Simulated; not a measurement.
# Br4Ni2, B3LYP: a self-consistent calculation at fixed positions

Program: an electronic-structure code (development build), plane waves with its own PAW datasets. The cell is a known structure type with other elements put in, at an estimated volume. It was generated, and needn't be a real material.

## Input

Lengths are in Å, energies in eV and positions fractional. Keys for the starting density, mixing and convergence are left out.

```yaml
crystal:
  lattice:
    - [1.860794, 3.222989, 0.0]
    - [-1.860794, 3.222989, 0.0]
    - [0.0, 0.0, 11.730709]
  atoms:
    - { symbol: Br, position: [0.3333, 0.3334, 0.0] }
    - { symbol: Br, position: [0.6666, 0.6667, 0.5] }
    - { symbol: Ni, position: [0.3333, 0.3334, 0.375], spin: 2.0 }
    - { symbol: Ni, position: [0.6666, 0.6667, 0.875], spin: 2.0 }
    - { symbol: Br, position: [0.0, 0.0, 0.25] }
    - { symbol: Br, position: [0.0, 0.0, 0.75] }
kpoints:
  mp_grid: { grid: [3, 3, 1], shift: [0, 0, 0] }
magnetization:
  spin_polarized: true
scf:
  occupations: { method: gaussian, width: 0.0178 }
hamiltonian:
  pseudopotentials: { kind: paw }
  xc: b3lyp
basis:
  ecutwfc: 420
```

## Result

The hybrid ran on the mesh above. Its free energy and density were then corrected to a 6×6×2 mesh, by adding the change that a BLYP run showed between the two meshes.

- Free energy: -22871.7095 eV per cell, -3811.9516 eV per atom (its zero depends on the PAW datasets)
- Valence electrons: 64
- k-points at the start of the run: 4
- Spin: collinear
- Total spin moment of the cell: about 4.0 μB

Electrons near each atom are the smooth valence density's integral over a sphere (radii in Å: Br 1.40, Ni 1.38). The spheres may overlap, only waves up to 11 Å⁻¹ are summed, and the values aren't ionic charges. The spin moments are the program's own, from other spheres that don't overlap.

| Atom | Electrons | Spin moment, μB |
|---|---|---|
| Br 1 | 6.15 | 0.17 |
| Br 2 | 6.15 | 0.17 |
| Ni 3 | 17.10 | 1.59 |
| Ni 4 | 17.10 | 1.59 |
| Br 5 | 6.16 | 0.17 |
| Br 6 | 6.16 | 0.17 |

Long-wave Fourier components of the smooth valence density, as the integral over the cell of the density times exp(-iG·r), in electrons:

| h k l | d, Å | Re | Im |
|---|---|---|---|
| 0 0 2 | 5.865 | 0.00 | 32.8 |
| 0 1 0 | 3.223 | -10.6 | 0.01 |
| 1 0 0 | 3.223 | -10.6 | -0.01 |
| 1 1 0 | 3.223 | -10.6 | 0.00 |
| 0 1 1 | 3.108 | -16.7 | 11.5 |
| 0 1 -1 | 3.108 | 16.7 | 11.4 |
| 1 0 1 | 3.108 | -16.7 | 11.4 |
| 1 0 -1 | 3.108 | 16.7 | 11.5 |
| 1 1 1 | 3.108 | 16.7 | -11.5 |
| 1 1 -1 | 3.108 | -16.7 | -11.5 |
| 0 0 4 | 2.933 | -15.7 | 0.00 |
| 0 1 2 | 2.825 | -7.65 | -13.1 |
| 0 1 -2 | 2.825 | -7.64 | 13.0 |
| 1 0 2 | 2.825 | -7.64 | -13.0 |

This state isn't known to be the ground state. The atoms' spin moments are those before the correction to the finer mesh.
